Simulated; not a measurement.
# Al2Sm2O8, PBE: a self-consistent calculation at fixed positions

Program: an electronic-structure code (development build), plane waves with its own PAW datasets. The cell is a known structure type with other elements put in, then strained and with its atoms displaced. It was generated, and needn't be a real material.

## Input

Lengths are in Å, energies in eV and positions fractional. Keys for the starting density, mixing and convergence are left out.

```yaml
crystal:
  lattice:
    - [-3.670454, 3.60885, 3.148639]
    - [3.66153, -3.639008, 3.172874]
    - [3.668766, 3.637321, -3.183059]
  atoms:
    - { symbol: Al, position: [0.620103, 0.363165, 0.237759] }
    - { symbol: Al, position: [0.384254, 0.637641, 0.749699] }
    - { symbol: Sm, position: [0.870841, 0.133228, 0.757498] }
    - { symbol: Sm, position: [0.128694, 0.876331, 0.254401] }
    - { symbol: O, position: [0.634683, 0.198349, 0.430368] }
    - { symbol: O, position: [0.20569, 0.276884, 0.565517] }
    - { symbol: O, position: [0.281479, 0.211246, 0.075657] }
    - { symbol: O, position: [0.21453, 0.634045, 0.93336] }
    - { symbol: O, position: [0.367106, 0.799866, 0.573389] }
    - { symbol: O, position: [0.796435, 0.360232, 0.077846] }
    - { symbol: O, position: [0.727202, 0.791484, 0.924867] }
    - { symbol: O, position: [0.799467, 0.726543, 0.428107] }
kpoints:
  mp_grid: { grid: [4, 4, 4], shift: [0.0, 0.0, 0.0] }
magnetization:
  spin_polarized: false
scf:
  occupations: { method: fermi_dirac }
  lower_state_search: "off"
hamiltonian:
  pseudopotentials: { kind: paw }
  xc: pbe
basis:
  ecutwfc: 420
```

## Result

- Free energy: -22102.9302 eV per cell, -1841.9108 eV per atom (its zero depends on the PAW datasets)
- Energy extrapolated to zero smearing: -22102.3142 eV per cell
- Valence electrons: 86
- k-points at the start of the run: 36
- Spin: not polarised

Electrons near each atom are the smooth valence density's integral over a sphere (radii in Å: Al 1.40, Sm 1.40, O 0.95). The spheres may overlap, only waves up to 11 Å⁻¹ are summed, and the values aren't ionic charges.

| Atom | Electrons |
|---|---|
| Al 1 | 5.46 |
| Al 2 | 5.42 |
| Sm 3 | 13.54 |
| Sm 4 | 13.54 |
| O 5 | 5.64 |
| O 6 | 5.61 |
| O 7 | 5.69 |
| O 8 | 5.64 |
| O 9 | 5.70 |
| O 10 | 5.70 |
| O 11 | 5.67 |
| O 12 | 5.59 |

Long-wave Fourier components of the smooth valence density, as its integral over the cell times exp(-iG·r), in electrons:

| h k l | d, Å | Re | Im |
|---|---|---|---|
| 1 -1 0 | 5.154 | -1.27 | 0.36 |
| 0 0 1 | 5.152 | 0.15 | -0.46 |
| 1 0 -1 | 4.794 | 12.3 | 1.00 |
| 0 1 -1 | 4.786 | -12.0 | -0.32 |
| 0 1 0 | 4.780 | 11.9 | -0.60 |
| 1 0 0 | 4.741 | 11.1 | -0.01 |
| 1 -1 -1 | 3.665 | 29.3 | 1.40 |
| 1 -1 1 | 3.623 | -28.8 | 0.50 |
| 1 1 -1 | 3.161 | 0.46 | -0.03 |
| 1 0 -2 | 2.912 | -0.22 | -1.70 |
| 1 -2 0 | 2.907 | -2.40 | -1.42 |
| 2 -1 -1 | 2.903 | 0.64 | 0.90 |
| 0 1 -2 | 2.900 | -0.25 | -0.92 |
| 1 -2 1 | 2.898 | 0.37 | -0.82 |

This state isn't known to be the ground state.
